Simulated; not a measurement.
# As2Rb2H4O8, a composed functional: a self-consistent calculation at fixed positions

Program: an electronic-structure code (development build), plane waves with its own PAW datasets. The cell is a known structure type with other elements put in, at an estimated volume, with no exact symmetry. It was generated, and needn't be a real material.

## Input

Lengths are in Å, energies in eV and positions fractional. Keys for the starting density, mixing and convergence are left out.

```yaml
crystal:
  lattice:
    - [0.02033177, 5.60769941, 3.92977297]
    - [0.0825502, -5.61947244, 3.94638242]
    - [5.74314823, -0.0263803, -3.86280513]
  atoms:
    - { symbol: As, position: [0.00269, 0.003684, 0.009389] }
    - { symbol: As, position: [0.72376, 0.24332, 0.481002] }
    - { symbol: Rb, position: [0.476692, 0.470489, 0.986556] }
    - { symbol: Rb, position: [0.233475, 0.745455, 0.496668] }
    - { symbol: H, position: [0.009331, 0.648247, 0.930686] }
    - { symbol: H, position: [0.725136, 0.100024, 0.101876] }
    - { symbol: H, position: [0.826956, 0.967013, 0.57914] }
    - { symbol: H, position: [0.393198, 0.253614, 0.420415] }
    - { symbol: O, position: [0.221552, 0.268721, 0.229045] }
    - { symbol: O, position: [0.022346, 0.950556, 0.759667] }
    - { symbol: O, position: [0.722853, 0.277959, 0.272974] }
    - { symbol: O, position: [0.005016, 0.448761, 0.721054] }
    - { symbol: O, position: [0.02346, 0.779894, 0.053229] }
    - { symbol: O, position: [0.707269, 0.960488, 0.946315] }
    - { symbol: O, position: [0.708641, 0.987847, 0.428192] }
    - { symbol: O, position: [0.529767, 0.283096, 0.552491] }
kpoints:
  mp_grid: { grid: [3, 3, 3], shift: [0.0, 0.0, 0.5] }
magnetization:
  spin_polarized: false
scf:
  occupations: { method: gaussian, width: 0.0147 }
  lower_state_search: "off"
hamiltonian:
  pseudopotentials: { kind: paw }
  xc: { exchange: r2scan, correlation: pbe }
basis:
  ecutwfc: 500
```

## Result

- Free energy: -20896.8474 eV per cell, -1306.0530 eV per atom (its zero depends on the PAW datasets)
- Energy extrapolated to zero smearing: -20896.8474 eV per cell
- Valence electrons: 100
- k-points at the start of the run: 14
- Spin: not polarised

Electrons near each atom are the smooth valence density's integral over a sphere (radii in Å: As 1.40, Rb 1.40, H 0.66, O 0.95). The spheres may overlap, only waves up to 11 Å⁻¹ are summed, and the values aren't ionic charges.

| Atom | Electrons |
|---|---|
| As 1 | 16.29 |
| As 2 | 17.72 |
| Rb 3 | 7.45 |
| Rb 4 | 7.45 |
| H 5 | 1.01 |
| H 6 | 0.77 |
| H 7 | 0.65 |
| H 8 | 1.05 |
| O 9 | 5.79 |
| O 10 | 5.76 |
| O 11 | 6.05 |
| O 12 | 5.73 |
| O 13 | 6.00 |
| O 14 | 5.78 |
| O 15 | 5.94 |
| O 16 | 6.07 |

Long-wave Fourier components of the smooth valence density, as its integral over the cell times exp(-iG·r), in electrons:

| h k l | d, Å | Re | Im |
|---|---|---|---|
| 0 0 1 | 5.793 | -0.49 | -2.46 |
| 0 1 0 | 5.706 | 16.5 | -17.4 |
| 1 0 0 | 5.664 | 13.6 | 15.6 |
| 1 -1 0 | 5.613 | -0.94 | -3.09 |
| 1 0 -1 | 5.592 | 15.7 | -17.1 |
| 0 1 -1 | 5.574 | 18.7 | 18.0 |
| 1 -1 -1 | 4.054 | 35.3 | 0.39 |
| 1 -1 1 | 4.009 | 36.3 | 3.31 |
| 1 1 -1 | 3.937 | -2.39 | 0.08 |
| 0 1 1 | 3.355 | -0.35 | 14.2 |
| 1 0 1 | 3.334 | 17.9 | -2.23 |
| 1 1 0 | 3.296 | 28.6 | 22.4 |
| 1 0 -2 | 3.290 | 3.47 | 17.8 |
| 0 1 -2 | 3.274 | 13.0 | -2.02 |

This state isn't known to be the ground state.
